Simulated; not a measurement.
# Cu6Ge6Ce6, PBE: a self-consistent calculation at fixed positions

Program: an electronic-structure code (development build), plane waves with its own PAW datasets. The cell is a slab in vacuum. It was generated, and needn't be a real material.

## Input

Lengths are in Å, energies in eV and positions fractional. Keys for the starting density, mixing and convergence are left out.

```yaml
crystal:
  lattice:
    - [4.378527, 0.0, 0.0]
    - [0.135023, 8.139054, 0.0]
    - [0.0, 0.0, 23.070179]
  atoms:
    - { symbol: Cu, position: [0.940919, 0.247754, 0.130406] }
    - { symbol: Cu, position: [0.467728, 0.291641, 0.302225] }
    - { symbol: Cu, position: [0.883099, 0.277884, 0.4633] }
    - { symbol: Cu, position: [0.451683, 0.76835, 0.081877] }
    - { symbol: Cu, position: [0.916975, 0.757166, 0.24354] }
    - { symbol: Cu, position: [0.428945, 0.764896, 0.410771] }
    - { symbol: Ge, position: [0.893396, 0.749665, 0.132273] }
    - { symbol: Ge, position: [0.398512, 0.764863, 0.299356] }
    - { symbol: Ge, position: [0.888135, 0.763859, 0.465199] }
    - { symbol: Ge, position: [0.429614, 0.261409, 0.082897] }
    - { symbol: Ge, position: [0.931682, 0.262558, 0.245225] }
    - { symbol: Ge, position: [0.433827, 0.271097, 0.412704] }
    - { symbol: Ce, position: [0.923245, 0.984362, 0.029262] }
    - { symbol: Ce, position: [0.410493, 0.007191, 0.191639] }
    - { symbol: Ce, position: [0.890779, 0.029775, 0.355345] }
    - { symbol: Ce, position: [0.944483, 0.495001, 0.033369] }
    - { symbol: Ce, position: [0.408337, 0.514346, 0.193885] }
    - { symbol: Ce, position: [0.92376, 0.498477, 0.36007] }
kpoints:
  mp_grid: { grid: [4, 3, 1], shift: [0.5, 0.5, 0.0] }
magnetization:
  spin_polarized: false
scf:
  occupations: { method: fermi_dirac }
  lower_state_search: "off"
hamiltonian:
  pseudopotentials: { kind: paw }
  xc: pbe
basis:
  ecutwfc: 420
```

## Result

- Free energy: -104976.9251 eV per cell, -5832.0514 eV per atom (its zero depends on the PAW datasets)
- Energy extrapolated to zero smearing: -104976.0133 eV per cell
- Valence electrons: 270
- k-points at the start of the run: 6
- Spin: not polarised

Electrons near each atom are the smooth valence density's integral over a sphere (radii in Å: Cu 1.40, Ge 1.40, Ce 1.40). The spheres may overlap, only waves up to 11 Å⁻¹ are summed, and the values aren't ionic charges.

| Atom | Electrons |
|---|---|
| Cu 1 | 18.57 |
| Cu 2 | 18.57 |
| Cu 3 | 18.32 |
| Cu 4 | 18.56 |
| Cu 5 | 18.54 |
| Cu 6 | 18.44 |
| Ge 7 | 13.10 |
| Ge 8 | 13.00 |
| Ge 9 | 12.66 |
| Ge 10 | 13.00 |
| Ge 11 | 13.02 |
| Ge 12 | 13.01 |
| Ce 13 | 9.27 |
| Ce 14 | 9.27 |
| Ce 15 | 9.25 |
| Ce 16 | 9.28 |
| Ce 17 | 9.28 |
| Ce 18 | 9.27 |

Long-wave Fourier components of the smooth valence density, as the integral over the cell of the density times exp(-iG·r), in electrons:

| h k l | d, Å | Re | Im |
|---|---|---|---|
| 0 0 1 | 23.070 | -1.66 | -174 |
| 0 0 2 | 11.535 | -1.71 | -1.67 |
| 0 1 0 | 8.139 | -4.61 | 0.01 |
| 0 0 3 | 7.690 | -6.00 | -63.3 |
| 0 1 1 | 7.675 | 5.01 | 8.78 |
| 0 1 -1 | 7.675 | 4.60 | 1.79 |
| 0 1 2 | 6.650 | 4.39 | -4.76 |
| 0 1 -2 | 6.650 | -1.48 | 3.87 |
| 0 0 4 | 5.768 | -6.70 | -1.65 |
| 0 1 3 | 5.590 | -1.82 | 1.00 |
| 0 1 -3 | 5.590 | -0.32 | 2.88 |
| 0 1 4 | 4.706 | -3.53 | 3.93 |
| 0 1 -4 | 4.706 | -0.80 | 2.91 |
| 0 0 5 | 4.614 | -22.0 | -49.4 |

This state isn't known to be the ground state. Spin polarisation was switched off, and a magnetic state may lie much lower.
